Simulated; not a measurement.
# Ti2In2Y2, PBE: a self-consistent calculation at fixed positions

Program: an electronic-structure code (development build), plane waves with its own PAW datasets. The cell is a known structure type with other elements put in, then strained and with its atoms displaced. It was generated, and needn't be a real material.

## Input

Lengths are in Å, energies in eV and positions fractional. Keys for the starting density, mixing and convergence are left out.

```yaml
crystal:
  lattice:
    - [4.222891, 0.009126, 0.036955]
    - [0.009126, 4.009561, -0.02311]
    - [0.069501, -0.043462, 7.767742]
  atoms:
    - { symbol: Ti, position: [0.693571, 0.330105, 0.989122] }
    - { symbol: Ti, position: [0.163194, 0.797508, 0.997714] }
    - { symbol: In, position: [0.332614, 0.22715, 0.281776] }
    - { symbol: In, position: [0.724657, 0.788333, 0.734236] }
    - { symbol: "Y", position: [0.318197, 0.271232, 0.668623] }
    - { symbol: "Y", position: [0.7932, 0.728543, 0.295598] }
kpoints:
  mp_grid: { grid: [4, 5, 3], shift: [0.0, 0.5, 0.5] }
magnetization:
  spin_polarized: false
scf:
  occupations: { method: fermi_dirac }
  lower_state_search: "off"
hamiltonian:
  pseudopotentials: { kind: paw }
  xc: pbe
basis:
  ecutwfc: 420
```

## Result

- Free energy: -23891.2074 eV per cell, -3981.8679 eV per atom (its zero depends on the PAW datasets)
- Energy extrapolated to zero smearing: -23891.0909 eV per cell
- Valence electrons: 72
- k-points at the start of the run: 31
- Spin: not polarised

Electrons near each atom are the smooth valence density's integral over a sphere (radii in Å: Ti 1.40, In 1.40, Y 1.40). The spheres may overlap, only waves up to 11 Å⁻¹ are summed, and the values aren't ionic charges.

| Atom | Electrons |
|---|---|
| Ti 1 | 10.96 |
| Ti 2 | 10.89 |
| In 3 | 11.83 |
| In 4 | 11.89 |
| Y 5 | 9.05 |
| Y 6 | 9.09 |

Long-wave Fourier components of the smooth valence density, as its integral over the cell times exp(-iG·r), in electrons:

| h k l | d, Å | Re | Im |
|---|---|---|---|
| 0 0 1 | 7.766 | 11.0 | 0.24 |
| 1 0 0 | 4.222 | -5.88 | 2.35 |
| 0 1 0 | 4.009 | 0.04 | 0.54 |
| 0 0 2 | 3.883 | -9.51 | 1.11 |
| 1 0 1 | 3.737 | -2.23 | 1.27 |
| 1 0 -1 | 3.682 | 8.93 | 3.71 |
| 0 1 -1 | 3.579 | 3.63 | 2.17 |
| 0 1 1 | 3.546 | -6.43 | 3.49 |
| 1 1 0 | 2.914 | -9.59 | 7.33 |
| 1 -1 0 | 2.901 | 12.6 | -15.7 |
| 1 0 2 | 2.884 | 2.42 | -1.25 |
| 1 0 -2 | 2.833 | 8.75 | -3.44 |
| 0 1 -2 | 2.805 | -1.09 | -1.02 |
| 0 1 2 | 2.774 | -4.79 | -1.33 |

This state isn't known to be the ground state.
